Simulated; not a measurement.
# Br3NLi6, PBE: a self-consistent calculation at fixed positions

Program: an electronic-structure code (development build), plane waves with its own PAW datasets. The cell is strained, with displaced atoms. It was generated, and needn't be a real material.

## Input

Lengths are in Å, energies in eV and positions fractional. Keys for the starting density, mixing and convergence are left out.

```yaml
crystal:
  lattice:
    - [0.008539, 4.42227, 4.331806]
    - [4.495466, -0.067677, 4.408023]
    - [4.513249, 4.516269, -0.08546]
  atoms:
    - { symbol: Br, position: [0.005894, 0.005816, 0.997305] }
    - { symbol: Br, position: [0.755048, 0.738677, 0.737761] }
    - { symbol: Br, position: [0.255181, 0.258998, 0.248759] }
    - { symbol: "N", position: [0.500902, 0.505225, 0.502156] }
    - { symbol: Li, position: [0.312565, 0.67997, 0.329294] }
    - { symbol: Li, position: [0.316528, 0.688389, 0.673012] }
    - { symbol: Li, position: [0.661898, 0.323867, 0.690039] }
    - { symbol: Li, position: [0.674011, 0.330009, 0.31401] }
    - { symbol: Li, position: [0.307868, 0.321994, 0.682012] }
    - { symbol: Li, position: [0.672193, 0.694709, 0.316726] }
kpoints:
  mp_grid: { grid: [4, 4, 4], shift: [0.0, 0.0, 0.5] }
magnetization:
  spin_polarized: false
scf:
  occupations: { method: fermi_dirac }
  lower_state_search: "off"
hamiltonian:
  pseudopotentials: { kind: paw }
  xc: pbe
basis:
  ecutwfc: 420
```

## Result

- Free energy: -9968.9789 eV per cell, -996.8979 eV per atom (its zero depends on the PAW datasets)
- Energy extrapolated to zero smearing: -9968.9789 eV per cell
- Valence electrons: 44
- k-points at the start of the run: 32
- Spin: not polarised

Electrons near each atom are the smooth valence density's integral over a sphere (radii in Å: Br 1.40, N 1.02, Li 1.40). The spheres may overlap, only waves up to 11 Å⁻¹ are summed, and the values aren't ionic charges.

| Atom | Electrons |
|---|---|
| Br 1 | 6.10 |
| Br 2 | 6.06 |
| Br 3 | 6.06 |
| N 4 | 5.32 |
| Li 5 | 3.80 |
| Li 6 | 3.90 |
| Li 7 | 3.94 |
| Li 8 | 3.72 |
| Li 9 | 3.68 |
| Li 10 | 3.88 |

Long-wave Fourier components of the smooth valence density, as its integral over the cell times exp(-iG·r), in electrons:

| h k l | d, Å | Re | Im |
|---|---|---|---|
| 0 0 1 | 5.239 | -5.94 | 0.18 |
| 0 1 0 | 5.212 | -6.22 | 0.20 |
| 1 1 1 | 5.106 | -4.49 | -0.09 |
| 1 0 0 | 5.093 | -5.73 | -0.52 |
| 1 0 1 | 4.501 | 6.12 | 0.27 |
| 0 1 1 | 4.500 | 6.10 | -1.30 |
| 1 1 0 | 4.410 | 5.86 | -0.15 |
| 0 1 -1 | 3.209 | 12.7 | -0.83 |
| 1 1 2 | 3.192 | 12.8 | 0.05 |
| 1 -1 0 | 3.173 | 12.8 | -0.12 |
| 1 0 -1 | 3.153 | 12.4 | -0.21 |
| 1 2 1 | 3.147 | 12.2 | -0.30 |
| 2 1 1 | 3.095 | 12.1 | -0.83 |
| 1 0 2 | 2.741 | -0.33 | -0.28 |

This state isn't known to be the ground state.
